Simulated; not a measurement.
# Y2Ni2O6, BLYP: a self-consistent calculation at fixed positions

Program: an electronic-structure code (development build), plane waves with its own PAW datasets. The cell is a known structure type with other elements put in, at an estimated volume. It was generated, and needn't be a real material.

## Input

Lengths are in Å, energies in eV and positions fractional. Keys for the starting density, mixing and convergence are left out.

```yaml
crystal:
  lattice:
    - [2.62111811, 1.51330347, 4.19795155]
    - [-2.62111811, 1.51330347, 4.19795155]
    - [0.0, -3.02660693, 4.19795155]
  atoms:
    - { symbol: "Y", position: [0.25, 0.25, 0.25] }
    - { symbol: "Y", position: [0.75, 0.75, 0.75] }
    - { symbol: Ni, position: [0.0, 0.0, 0.0] }
    - { symbol: Ni, position: [0.5, 0.5, 0.5] }
    - { symbol: O, position: [0.7968, 0.7032, 0.25] }
    - { symbol: O, position: [0.25, 0.7968, 0.7032] }
    - { symbol: O, position: [0.7032, 0.25, 0.7968] }
    - { symbol: O, position: [0.2032, 0.2968, 0.75] }
    - { symbol: O, position: [0.75, 0.2032, 0.2968] }
    - { symbol: O, position: [0.2968, 0.75, 0.2032] }
kpoints:
  mp_grid: { grid: [4, 4, 4], shift: [0.0, 0.0, 0.0] }
magnetization:
  spin_polarized: false
scf:
  occupations: { method: fermi_dirac, width: 0.0804 }
  lower_state_search: "off"
hamiltonian:
  pseudopotentials: { kind: paw }
  xc: blyp
basis:
  ecutwfc: 420
```

## Result

- Free energy: -22841.2982 eV per cell, -2284.1298 eV per atom (its zero depends on the PAW datasets)
- Energy extrapolated to zero smearing: -22841.2595 eV per cell
- Valence electrons: 94
- k-points at the start of the run: 13
- Spin: not polarised

Electrons near each atom are the smooth valence density's integral over a sphere (radii in Å: Y 1.40, Ni 1.38, O 0.95). The spheres may overlap, only waves up to 11 Å⁻¹ are summed, and the values aren't ionic charges.

| Atom | Electrons |
|---|---|
| Y 1 | 8.81 |
| Y 2 | 8.81 |
| Ni 3 | 19.39 |
| Ni 4 | 19.39 |
| O 5 | 5.78 |
| O 6 | 5.78 |
| O 7 | 5.78 |
| O 8 | 5.78 |
| O 9 | 5.78 |
| O 10 | 5.78 |

Long-wave Fourier components of the smooth valence density, as the integral over the cell of the density times exp(-iG·r), in electrons:

| h k l | d, Å | Re | Im |
|---|---|---|---|
| 1 1 0 | 3.683 | 25.6 | 0.00 |
| 0 1 1 | 3.683 | 25.6 | 0.00 |
| 1 0 1 | 3.683 | 25.6 | 0.00 |
| 0 1 -1 | 2.621 | 25.1 | 0.00 |
| 1 0 -1 | 2.621 | 25.1 | 0.00 |
| 1 -1 0 | 2.621 | 25.1 | 0.00 |
| 1 1 2 | 2.587 | 26.2 | 0.00 |
| 1 2 1 | 2.587 | 26.2 | 0.00 |
| 2 1 1 | 2.587 | 26.2 | 0.00 |
| 1 2 0 | 2.223 | 8.01 | 0.00 |
| 0 1 2 | 2.223 | 8.01 | 0.00 |
| 0 2 1 | 2.223 | -8.01 | 0.00 |
| 1 0 2 | 2.223 | -8.01 | 0.00 |
| 2 1 0 | 2.223 | -8.01 | 0.00 |

This state isn't known to be the ground state. Spin polarisation was switched off, and a magnetic state may lie much lower.
